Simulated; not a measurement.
# Ni2Ag2O4, r2SCAN: a self-consistent calculation at fixed positions

Program: an electronic-structure code (development build), plane waves with its own PAW datasets. The cell matches entry 1509486 of the Crystallography Open Database, at 1.006 times its volume per atom.

## Input

Lengths are in Å, energies in eV and positions fractional. Keys for the starting density, mixing and convergence are left out.

```yaml
crystal:
  lattice:
    - [1.47248804, 0.85014516, 6.13578102]
    - [-2.94497609, 1.70029031, 12.27156204]
    - [0.0, -1.70028029, 6.13578102]
  atoms:
    - { symbol: Ni, position: [0.5, 0.25, 0.5] }
    - { symbol: Ni, position: [0.5, 0.75, 0.5] }
    - { symbol: Ag, position: [0.0, 0.0, 0.0] }
    - { symbol: Ag, position: [0.0, 0.5, 0.0] }
    - { symbol: O, position: [0.1155, 0.05775, 0.1155] }
    - { symbol: O, position: [0.1155, 0.55775, 0.1155] }
    - { symbol: O, position: [0.8845, 0.44225, 0.8845] }
    - { symbol: O, position: [0.8845, 0.94225, 0.8845] }
kpoints:
  mp_grid: { grid: [7, 4, 7], shift: [0.0, 0.5, 0.0] }
magnetization:
  spin_polarized: true
scf:
  occupations: { method: fermi_dirac }
hamiltonian:
  pseudopotentials: { kind: paw }
  xc: r2scan
basis:
  ecutwfc: 500
```

## Result

- Free energy: -29168.8349 eV per cell, -3646.1044 eV per atom (its zero depends on the PAW datasets)
- Energy extrapolated to zero smearing: -29168.7830 eV per cell
- Valence electrons: 98
- k-points at the start of the run: 56
- Spin: collinear
- Total spin moment of the cell: about 2.0 μB

Electrons near each atom are the smooth valence density's integral over a sphere (radii in Å: Ni 1.38, Ag 1.40, O 0.95). The spheres may overlap, only waves up to 11 Å⁻¹ are summed, and the values aren't ionic charges. The spin moments are the program's own, from other spheres that don't overlap.

| Atom | Electrons | Spin moment, μB |
|---|---|---|
| Ni 1 | 18.41 | 0.95 |
| Ni 2 | 18.41 | 0.95 |
| Ag 3 | 18.06 | -0.02 |
| Ag 4 | 18.06 | -0.02 |
| O 5 | 5.68 | 0.00 |
| O 6 | 5.68 | 0.00 |
| O 7 | 5.68 | 0.00 |
| O 8 | 5.68 | 0.00 |

Long-wave Fourier components of the smooth valence density, as its integral over the cell times exp(-iG·r), in electrons:

| h k l | d, Å | Re | Im |
|---|---|---|---|
| 1 2 1 | 6.136 | -11.9 | 0.00 |
| 2 4 2 | 3.068 | 46.5 | 0.00 |
| 1 0 0 | 2.526 | 8.95 | 0.00 |
| 0 0 1 | 2.526 | 8.95 | 0.00 |
| 0 2 0 | 2.526 | 8.95 | 0.00 |
| 0 2 1 | 2.458 | 47.3 | 0.00 |
| 1 2 0 | 2.458 | 47.3 | 0.00 |
| 1 0 1 | 2.458 | 47.3 | 0.00 |
| 1 4 1 | 2.231 | 28.6 | 0.00 |
| 2 2 1 | 2.231 | 28.6 | 0.00 |
| 1 2 2 | 2.231 | 28.6 | 0.00 |
| 1 4 2 | 2.096 | -15.1 | 0.00 |
| 2 4 1 | 2.096 | -15.1 | 0.00 |
| 2 2 2 | 2.096 | -15.1 | 0.00 |

This state isn't known to be the ground state.
